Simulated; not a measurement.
# TiCo2Sn, a composed functional: a self-consistent calculation at fixed positions

Program: an electronic-structure code (development build), plane waves with its own PAW datasets. The cell is strained, with displaced atoms. It was generated, and needn't be a real material.

## Input

Lengths are in Å, energies in eV and positions fractional. Keys for the starting density, mixing and convergence are left out.

```yaml
crystal:
  lattice:
    - [0.089501, 3.151401, 3.092607]
    - [3.033686, 0.090073, 3.092035]
    - [3.069169, 3.186311, 0.054591]
  atoms:
    - { symbol: Ti, position: [0.474659, 0.542331, 0.482836], spin: 1.0 }
    - { symbol: Co, position: [0.736774, 0.774933, 0.718653], spin: 3.0 }
    - { symbol: Sn, position: [0.028734, 0.891562, 0.034811], spin: 0.0 }
    - { symbol: Co, position: [0.253708, 0.22638, 0.309457], spin: 3.0 }
kpoints:
  mp_grid: { grid: [5, 5, 5], shift: [0, 0, 0] }
magnetization:
  spin_polarized: true
scf:
  occupations: { method: fermi_dirac }
hamiltonian:
  pseudopotentials: { kind: paw }
  xc: { exchange: pbe, correlation: pbe, exx: { coeff: 0.183 } }
basis:
  ecutwfc: 420
```

## Result

- Free energy: -18775.9474 eV per cell, -4693.9868 eV per atom (its zero depends on the PAW datasets)
- Energy extrapolated to zero smearing: -18775.9432 eV per cell
- Valence electrons: 60
- k-points at the start of the run: 63
- Spin: collinear
- Total spin moment of the cell: about 2.0 μB

Electrons near each atom are the smooth valence density's integral over a sphere (radii in Å: Ti 1.40, Co 1.39, Sn 1.40). The spheres may overlap, only waves up to 11 Å⁻¹ are summed, and the values aren't ionic charges. The spin moments are the program's own, from other spheres that don't overlap.

| Atom | Electrons | Spin moment, μB |
|---|---|---|
| Ti 1 | 11.06 | -0.41 |
| Co 2 | 16.85 | 1.46 |
| Sn 3 | 12.73 | 0.00 |
| Co 4 | 16.95 | 1.39 |

Long-wave Fourier components of the smooth valence density, as the integral over the cell of the density times exp(-iG·r), in electrons:

| h k l | d, Å | Re | Im |
|---|---|---|---|
| 1 1 1 | 3.628 | 5.87 | 2.32 |
| 0 0 1 | 3.543 | -6.76 | -2.25 |
| 0 1 0 | 3.490 | 3.47 | 7.93 |
| 1 0 0 | 3.489 | -0.39 | -3.01 |
| 1 0 1 | 3.122 | -9.30 | 0.14 |
| 1 1 0 | 3.064 | -10.8 | 2.55 |
| 0 1 1 | 3.005 | -10.5 | 4.82 |
| 1 1 2 | 2.210 | 29.5 | -1.81 |
| 2 1 1 | 2.206 | 31.3 | 0.80 |
| 0 1 -1 | 2.168 | 26.9 | 4.14 |
| 1 2 1 | 2.164 | 28.6 | 2.00 |
| 1 0 -1 | 2.127 | 30.2 | 2.78 |
| 1 -1 0 | 2.122 | 27.9 | -1.48 |
| 2 1 2 | 1.907 | -8.63 | -0.67 |

This state isn't known to be the ground state.
